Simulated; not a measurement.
# AuCl, PBE: a self-consistent calculation at fixed positions

Program: an electronic-structure code (development build), plane waves with its own PAW datasets. The cell is a known structure type with other elements put in, then strained and with its atoms displaced. It was generated, and needn't be a real material.

## Input

Lengths are in Å, energies in eV and positions fractional. Keys for the starting density, mixing and convergence are left out.

```yaml
crystal:
  lattice:
    - [0.059513, 2.742361, 2.754184]
    - [2.769506, 0.01694, 2.796757]
    - [2.798147, 2.813576, -0.011702]
  atoms:
    - { symbol: Au, position: [0.016865, 0.021466, 0.944798] }
    - { symbol: Cl, position: [0.488544, 0.536454, 0.486905] }
kpoints:
  mp_grid: { grid: [6, 6, 6], shift: [0.5, 0.0, 0.0] }
magnetization:
  spin_polarized: false
scf:
  occupations: { method: fermi_dirac, width: 0.0335 }
  lower_state_search: "off"
hamiltonian:
  pseudopotentials: { kind: paw }
  xc: pbe
basis:
  ecutwfc: 420
```

## Result

- Free energy: -14228.3675 eV per cell, -7114.1837 eV per atom (its zero depends on the PAW datasets)
- Energy extrapolated to zero smearing: -14228.3664 eV per cell
- Valence electrons: 26
- k-points at the start of the run: 108
- Spin: not polarised

Electrons near each atom are the smooth valence density's integral over a sphere (radii in Å: Au 1.40, Cl 1.28). The spheres may overlap, only waves up to 11 Å⁻¹ are summed, and the values aren't ionic charges.

| Atom | Electrons |
|---|---|
| Au 1 | 17.63 |
| Cl 2 | 6.17 |

Long-wave Fourier components of the smooth valence density, as the integral over the cell of the density times exp(-iG·r), in electrons:

| h k l | d, Å | Re | Im |
|---|---|---|---|
| 0 0 1 | 3.239 | 7.95 | 3.94 |
| 1 1 1 | 3.221 | 8.60 | 1.60 |
| 0 1 0 | 3.194 | 8.60 | -0.81 |
| 1 0 0 | 3.130 | 8.46 | -1.55 |
| 1 1 0 | 2.781 | 13.7 | -3.10 |
| 1 0 1 | 2.768 | 13.6 | 3.07 |
| 0 1 1 | 2.753 | 13.6 | 1.86 |
| 1 1 2 | 1.984 | 7.69 | 3.11 |
| 0 1 -1 | 1.982 | 7.51 | -3.67 |
| 1 2 1 | 1.968 | 8.21 | -0.59 |
| 1 0 -1 | 1.945 | 7.38 | -3.00 |
| 2 1 1 | 1.943 | 8.03 | 0.00 |
| 1 -1 0 | 1.921 | 7.81 | 0.54 |
| 1 0 2 | 1.691 | 3.68 | 2.72 |

This state isn't known to be the ground state.
